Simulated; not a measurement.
# Sc3OsC4, BLYP: a self-consistent calculation at fixed positions

Program: an electronic-structure code (development build), plane waves with its own PAW datasets. The cell is strained, with displaced atoms. It was generated, and needn't be a real material.

## Input

Lengths are in Å, energies in eV and positions fractional. Keys for the starting density, mixing and convergence are left out.

```yaml
crystal:
  lattice:
    - [0.050744, 4.522357, 0.026547]
    - [3.246762, 0.037691, -0.029833]
    - [1.704154, 2.243407, -6.235799]
  atoms:
    - { symbol: Sc, position: [0.504941, 0.024519, 0.9816] }
    - { symbol: Sc, position: [0.184298, 0.170516, 0.599216] }
    - { symbol: Sc, position: [0.815846, 0.829411, 0.389914] }
    - { symbol: Os, position: [0.01413, 0.456418, 0.007609] }
    - { symbol: C, position: [0.537493, 0.348781, 0.260181] }
    - { symbol: C, position: [0.222722, 0.339649, 0.259011] }
    - { symbol: C, position: [0.418958, 0.617188, 0.742985] }
    - { symbol: C, position: [0.801189, 0.675204, 0.736074] }
kpoints:
  mp_grid: { grid: [4, 6, 3], shift: [0.0, 0.5, 0.5] }
magnetization:
  spin_polarized: false
scf:
  occupations: { method: fermi_dirac }
  lower_state_search: "off"
hamiltonian:
  pseudopotentials: { kind: paw }
  xc: blyp
basis:
  ecutwfc: 420
```

## Result

- Free energy: -18844.1913 eV per cell, -2355.5239 eV per atom (its zero depends on the PAW datasets)
- Energy extrapolated to zero smearing: -18844.1499 eV per cell
- Valence electrons: 65
- k-points at the start of the run: 36
- Spin: not polarised

Electrons near each atom are the smooth valence density's integral over a sphere (radii in Å: Sc 1.40, Os 1.40, C 1.06). The spheres may overlap, only waves up to 11 Å⁻¹ are summed, and the values aren't ionic charges.

| Atom | Electrons |
|---|---|
| Sc 1 | 10.06 |
| Sc 2 | 10.11 |
| Sc 3 | 9.96 |
| Os 4 | 15.16 |
| C 5 | 4.18 |
| C 6 | 4.24 |
| C 7 | 3.95 |
| C 8 | 3.88 |

Long-wave Fourier components of the smooth valence density, as its integral over the cell times exp(-iG·r), in electrons:

| h k l | d, Å | Re | Im |
|---|---|---|---|
| 0 0 1 | 6.233 | 7.41 | -0.03 |
| 1 0 0 | 4.267 | 6.17 | -1.71 |
| 1 0 1 | 4.234 | 4.14 | -1.48 |
| 0 1 1 | 3.155 | -8.34 | -2.52 |
| 0 1 0 | 3.127 | -1.87 | -3.91 |
| 0 0 2 | 3.116 | 9.37 | 0.72 |
| 1 0 -1 | 3.078 | -5.47 | 0.33 |
| 1 0 2 | 3.041 | -3.66 | -3.26 |
| 1 1 1 | 2.666 | 0.53 | -0.04 |
| 1 -1 0 | 2.608 | 2.84 | 2.01 |
| 0 1 2 | 2.581 | -4.50 | -1.24 |
| 0 1 -1 | 2.535 | -5.14 | -3.37 |
| 1 1 2 | 2.458 | -22.1 | -2.68 |
| 1 1 0 | 2.444 | -18.9 | 0.98 |

This state isn't known to be the ground state.
